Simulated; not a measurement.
# Cd2P2S6, HSE06: a self-consistent calculation at fixed positions

Program: an electronic-structure code (development build), plane waves with its own PAW datasets. The cell matches entry 2101404 of the Crystallography Open Database, at 0.991 times its volume per atom.

## Input

Lengths are in Å, energies in eV and positions fractional. Keys for the starting density, mixing and convergence are left out.

```yaml
crystal:
  lattice:
    - [3.102202, 5.37317, 0.0]
    - [-3.102202, 5.37317, 0.0]
    - [-3.102202, 1.791053, 6.476216]
  atoms:
    - { symbol: Cd, position: [0.3291, 0.3418, 0.9873] }
    - { symbol: Cd, position: [0.67128, 0.65744, 0.01394] }
    - { symbol: P, position: [0.0567, 0.8866, 0.17] }
    - { symbol: P, position: [0.9424, 0.1152, 0.8271] }
    - { symbol: S, position: [0.7651, 0.1362, 0.2603] }
    - { symbol: S, position: [0.0987, 0.5048, 0.2603] }
    - { symbol: S, position: [0.3965, 0.8384, 0.2603] }
    - { symbol: S, position: [0.2303, 0.8648, 0.7413] }
    - { symbol: S, position: [0.9049, 0.489, 0.7413] }
    - { symbol: S, position: [0.6061, 0.1636, 0.7413] }
kpoints:
  mp_grid: { grid: [2, 2, 2], shift: [0, 0, 0] }
magnetization:
  spin_polarized: false
scf:
  occupations: { method: fermi_dirac, width: 0.0723 }
hamiltonian:
  pseudopotentials: { kind: paw }
  xc: hse06
basis:
  ecutwfc: 420
```

## Result

The hybrid ran on the mesh above. Its free energy and density were then corrected to a 4×4×3 mesh, by adding the change that a PBE run showed between the two meshes.

- Free energy: -23448.5194 eV per cell, -2344.8519 eV per atom (its zero depends on the PAW datasets)
- Valence electrons: 86
- k-points at the start of the run: 8
- Spin: not polarised

Electrons near each atom are the smooth valence density's integral over a sphere (radii in Å: Cd 1.40, P 1.39, S 1.32). The spheres may overlap, only waves up to 11 Å⁻¹ are summed, and the values aren't ionic charges.

| Atom | Electrons |
|---|---|
| Cd 1 | 18.64 |
| Cd 2 | 18.63 |
| P 3 | 5.45 |
| P 4 | 5.59 |
| S 5 | 5.44 |
| S 6 | 5.44 |
| S 7 | 5.44 |
| S 8 | 5.48 |
| S 9 | 5.47 |
| S 10 | 5.47 |

Long-wave Fourier components of the smooth valence density, as its integral over the cell times exp(-iG·r), in electrons:

| h k l | d, Å | Re | Im |
|---|---|---|---|
| 0 0 1 | 6.476 | 37.8 | -0.10 |
| 1 1 0 | 5.179 | -8.69 | -0.03 |
| 0 1 1 | 5.179 | -8.68 | 0.04 |
| 1 0 0 | 5.179 | -8.69 | 0.03 |
| 0 1 0 | 4.702 | -11.9 | -0.29 |
| 1 0 -1 | 4.702 | -11.9 | -0.30 |
| 1 1 1 | 4.702 | -11.9 | 0.30 |
| 1 1 -1 | 3.603 | -12.6 | -0.26 |
| 0 1 2 | 3.603 | -12.6 | 0.26 |
| 1 0 1 | 3.603 | -12.6 | 0.26 |
| 0 0 2 | 3.238 | 8.39 | -0.08 |
| 0 1 -1 | 3.149 | -18.7 | -0.10 |
| 1 0 -2 | 3.149 | -18.7 | -0.11 |
| 1 1 2 | 3.149 | -18.7 | 0.11 |

This state isn't known to be the ground state.
